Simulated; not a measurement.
# Pb2Tl4Zr2Se8, a composed functional: a self-consistent calculation at fixed positions

Program: an electronic-structure code (development build), plane waves with its own PAW datasets. The cell is a known structure type with other elements put in, at an estimated volume, with no exact symmetry. It was generated, and needn't be a real material.

## Input

Lengths are in Å, energies in eV and positions fractional. Keys for the starting density, mixing and convergence are left out.

```yaml
crystal:
  lattice:
    - [-0.07411279, 8.26985354, -0.06462128]
    - [7.82485518, -4.20468215, -0.04503684]
    - [2.29477104, 0.03027383, -6.38462413]
  atoms:
    - { symbol: Pb, position: [0.641645, 0.016411, 0.754169] }
    - { symbol: Pb, position: [0.349521, 0.998107, 0.257915] }
    - { symbol: Tl, position: [0.606025, 0.504832, 0.764283] }
    - { symbol: Tl, position: [0.122669, 0.507225, 0.716802] }
    - { symbol: Tl, position: [0.393661, 0.518827, 0.206138] }
    - { symbol: Tl, position: [0.895753, 0.515574, 0.266596] }
    - { symbol: Zr, position: [0.127147, 0.996016, 0.75278] }
    - { symbol: Zr, position: [0.897055, 0.002431, 0.243767] }
    - { symbol: Se, position: [0.217728, 0.190626, 0.036143] }
    - { symbol: Se, position: [0.01017, 0.797602, 0.505335] }
    - { symbol: Se, position: [0.771407, 0.809797, 0.991868] }
    - { symbol: Se, position: [0.0101, 0.197503, 0.48234] }
    - { symbol: Se, position: [0.469062, 0.239873, 0.524829] }
    - { symbol: Se, position: [0.217588, 0.76403, 0.968466] }
    - { symbol: Se, position: [0.54351, 0.763797, 0.477048] }
    - { symbol: Se, position: [0.756915, 0.212745, 0.043968] }
kpoints:
  mp_grid: { grid: [3, 3, 3], shift: [0.5, 0.5, 0.5] }
magnetization:
  spin_polarized: false
scf:
  occupations: { method: cold, width: 0.0124 }
  lower_state_search: "off"
hamiltonian:
  pseudopotentials: { kind: paw }
  xc: { exchange: { rpbe: 0.39, slater: 0.61 }, correlation: lda }
basis:
  ecutwfc: 420
```

## Result

- Free energy: -120513.4387 eV per cell, -7532.0899 eV per atom (its zero depends on the PAW datasets)
- Energy extrapolated to zero smearing: -120513.4387 eV per cell
- Valence electrons: 232
- k-points at the start of the run: 14
- Spin: not polarised

Electrons near each atom are the smooth valence density's integral over a sphere (radii in Å: Pb 1.40, Tl 1.40, Zr 1.40, Se 1.40). The spheres may overlap, only waves up to 11 Å⁻¹ are summed, and the values aren't ionic charges.

| Atom | Electrons |
|---|---|
| Pb 1 | 11.97 |
| Pb 2 | 12.07 |
| Tl 3 | 11.27 |
| Tl 4 | 11.23 |
| Tl 5 | 11.26 |
| Tl 6 | 11.25 |
| Zr 7 | 10.01 |
| Zr 8 | 10.17 |
| Se 9 | 15.30 |
| Se 10 | 15.24 |
| Se 11 | 15.21 |
| Se 12 | 15.19 |
| Se 13 | 15.06 |
| Se 14 | 15.13 |
| Se 15 | 15.07 |
| Se 16 | 15.06 |

Long-wave Fourier components of the smooth valence density, as its integral over the cell times exp(-iG·r), in electrons:

| h k l | d, Å | Re | Im |
|---|---|---|---|
| 0 1 0 | 7.301 | 26.7 | 2.74 |
| 1 -1 0 | 7.264 | 14.0 | -1.30 |
| 1 0 0 | 7.127 | 9.14 | -2.80 |
| 0 0 1 | 6.361 | -0.02 | -4.40 |
| 0 1 1 | 5.924 | -2.07 | -1.58 |
| 1 0 1 | 5.248 | 1.31 | -2.30 |
| 1 -1 -1 | 5.214 | -8.78 | 6.03 |
| 1 -1 1 | 4.448 | -4.10 | 0.04 |
| 1 0 -1 | 4.364 | 3.34 | 5.29 |
| 1 -2 0 | 4.236 | 6.04 | -0.65 |
| 1 1 0 | 4.154 | 5.57 | 3.24 |
| 0 1 -1 | 4.136 | 8.35 | 2.81 |
| 2 -1 0 | 4.134 | -21.0 | -2.24 |
| 1 -2 -1 | 4.131 | -1.32 | 2.43 |

This state isn't known to be the ground state.
